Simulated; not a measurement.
# Sr4Pd4Tl2, PBEsol: a self-consistent calculation at fixed positions

Program: an electronic-structure code (development build), plane waves with its own PAW datasets. The cell is a known structure type with other elements put in, then strained and with its atoms displaced. It was generated, and needn't be a real material.

## Input

Lengths are in Å, energies in eV and positions fractional. Keys for the starting density, mixing and convergence are left out.

```yaml
crystal:
  lattice:
    - [-5.41734, 0.094243, 3.122501]
    - [5.462439, 0.008182, 3.200215]
    - [-0.041833, 7.982443, 3.293398]
  atoms:
    - { symbol: Sr, position: [0.303678, 0.63817, 0.098163] }
    - { symbol: Sr, position: [0.744711, 0.406756, 0.899096] }
    - { symbol: Sr, position: [0.399416, 0.571838, 0.60101] }
    - { symbol: Sr, position: [0.161597, 0.9962, 0.402124] }
    - { symbol: Pd, position: [0.738715, 0.072242, 0.24528] }
    - { symbol: Pd, position: [0.312753, 0.996583, 0.750629] }
    - { symbol: Pd, position: [0.829121, 0.998725, 0.744577] }
    - { symbol: Pd, position: [0.751735, 0.57107, 0.25561] }
    - { symbol: Tl, position: [0.000933, 0.995035, 0.996064] }
    - { symbol: Tl, position: [0.731096, 0.249725, 0.502598] }
kpoints:
  mp_grid: { grid: [4, 4, 3], shift: [0.5, 0.0, 0.5] }
magnetization:
  spin_polarized: false
scf:
  occupations: { method: fermi_dirac, width: 0.0635 }
  lower_state_search: "off"
hamiltonian:
  pseudopotentials: { kind: paw }
  xc: pbesol
basis:
  ecutwfc: 420
```

## Result

- Free energy: -64191.4282 eV per cell, -6419.1428 eV per atom (its zero depends on the PAW datasets)
- Energy extrapolated to zero smearing: -64191.3870 eV per cell
- Valence electrons: 138
- k-points at the start of the run: 24
- Spin: not polarised

Electrons near each atom are the smooth valence density's integral over a sphere (radii in Å: Sr 1.40, Pd 1.40, Tl 1.40). The spheres may overlap, only waves up to 11 Å⁻¹ are summed, and the values aren't ionic charges.

| Atom | Electrons |
|---|---|
| Sr 1 | 8.01 |
| Sr 2 | 8.00 |
| Sr 3 | 8.01 |
| Sr 4 | 8.01 |
| Pd 5 | 17.24 |
| Pd 6 | 17.36 |
| Pd 7 | 17.25 |
| Pd 8 | 17.29 |
| Tl 9 | 11.54 |
| Tl 10 | 11.55 |

Long-wave Fourier components of the smooth valence density, as its integral over the cell times exp(-iG·r), in electrons:

| h k l | d, Å | Re | Im |
|---|---|---|---|
| 0 0 1 | 7.927 | -0.61 | 0.75 |
| 1 -1 0 | 5.439 | -0.35 | -2.65 |
| 0 1 1 | 5.229 | 4.75 | 31.3 |
| 1 0 1 | 5.196 | 32.9 | -3.98 |
| 0 1 0 | 5.163 | 31.3 | -4.73 |
| 1 0 0 | 5.080 | 4.87 | 30.3 |
| 1 -1 1 | 4.519 | 7.42 | 3.43 |
| 1 -1 -1 | 4.451 | 7.60 | -1.03 |
| 0 0 2 | 3.964 | -30.4 | -0.54 |
| 1 0 2 | 3.858 | -2.34 | -11.9 |
| 0 1 2 | 3.850 | -12.5 | 0.16 |
| 0 1 -1 | 3.772 | -1.29 | -13.1 |
| 1 0 -1 | 3.720 | -11.4 | -0.77 |
| 1 -1 2 | 3.228 | 18.6 | 0.83 |

This state isn't known to be the ground state.
